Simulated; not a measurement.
# BeB, a composed functional: a self-consistent calculation at fixed positions

Program: an electronic-structure code (development build), plane waves with its own PAW datasets. The cell is a crystal's, with a point defect. It was generated, and needn't be a real material.

## Input

Lengths are in Å, energies in eV and positions fractional. Keys for the starting density, mixing and convergence are left out.

```yaml
crystal:
  lattice:
    - [0.040597, 2.371534, 2.417393]
    - [2.272655, 0.073087, 2.384903]
    - [2.325184, 2.391573, 0.020558]
  atoms:
    - { symbol: Be, position: [0.246401, 0.261024, 0.244847] }
    - { symbol: B, position: [0.007106, 0.993478, 0.016322] }
kpoints:
  mp_grid: { grid: [4, 4, 4], shift: [0, 0, 0] }
magnetization:
  spin_polarized: false
scf:
  occupations: { method: fermi_dirac }
hamiltonian:
  pseudopotentials: { kind: paw }
  xc: { exchange: pbesol, correlation: pbesol, exx: { coeff: 0.445 } }
basis:
  ecutwfc: 420
```

## Result

The hybrid ran on the mesh above. Its free energy and density were then corrected to a 7×7×7 mesh, by adding the change that a PBEsol run showed between the two meshes.

- Free energy: -242.3710 eV per cell, -121.1855 eV per atom (its zero depends on the PAW datasets)
- Valence electrons: 5
- k-points at the start of the run: 36
- Spin: not polarised

Electrons near each atom are the smooth valence density's integral over a sphere (radii in Å: Be 1.31, B 1.15). The spheres may overlap, only waves up to 11 Å⁻¹ are summed, and the values aren't ionic charges.

| Atom | Electrons |
|---|---|
| Be 1 | 1.96 |
| B 2 | 2.39 |

Long-wave Fourier components of the smooth valence density, as its integral over the cell times exp(-iG·r), in electrons:

| h k l | d, Å | Re | Im |
|---|---|---|---|
| 1 1 1 | 2.750 | 1.04 | 0.24 |
| 0 0 1 | 2.720 | 1.04 | -0.46 |
| 1 0 0 | 2.685 | 0.98 | -0.36 |
| 0 1 0 | 2.637 | 0.89 | -0.22 |
| 1 1 0 | 2.390 | 0.53 | 0.04 |
| 1 0 1 | 2.343 | 0.49 | -0.13 |
| 0 1 1 | 2.277 | 0.51 | -0.02 |
| 2 1 1 | 1.692 | 0.06 | -0.02 |
| 1 1 2 | 1.667 | 0.12 | -0.03 |
| 0 1 -1 | 1.655 | 0.07 | 0.03 |
| 1 0 -1 | 1.654 | 0.11 | 0.01 |
| 1 2 1 | 1.644 | 0.06 | 0.00 |
| 1 -1 0 | 1.601 | 0.05 | -0.02 |
| 2 2 1 | 1.444 | -0.02 | 0.09 |

This state isn't known to be the ground state.
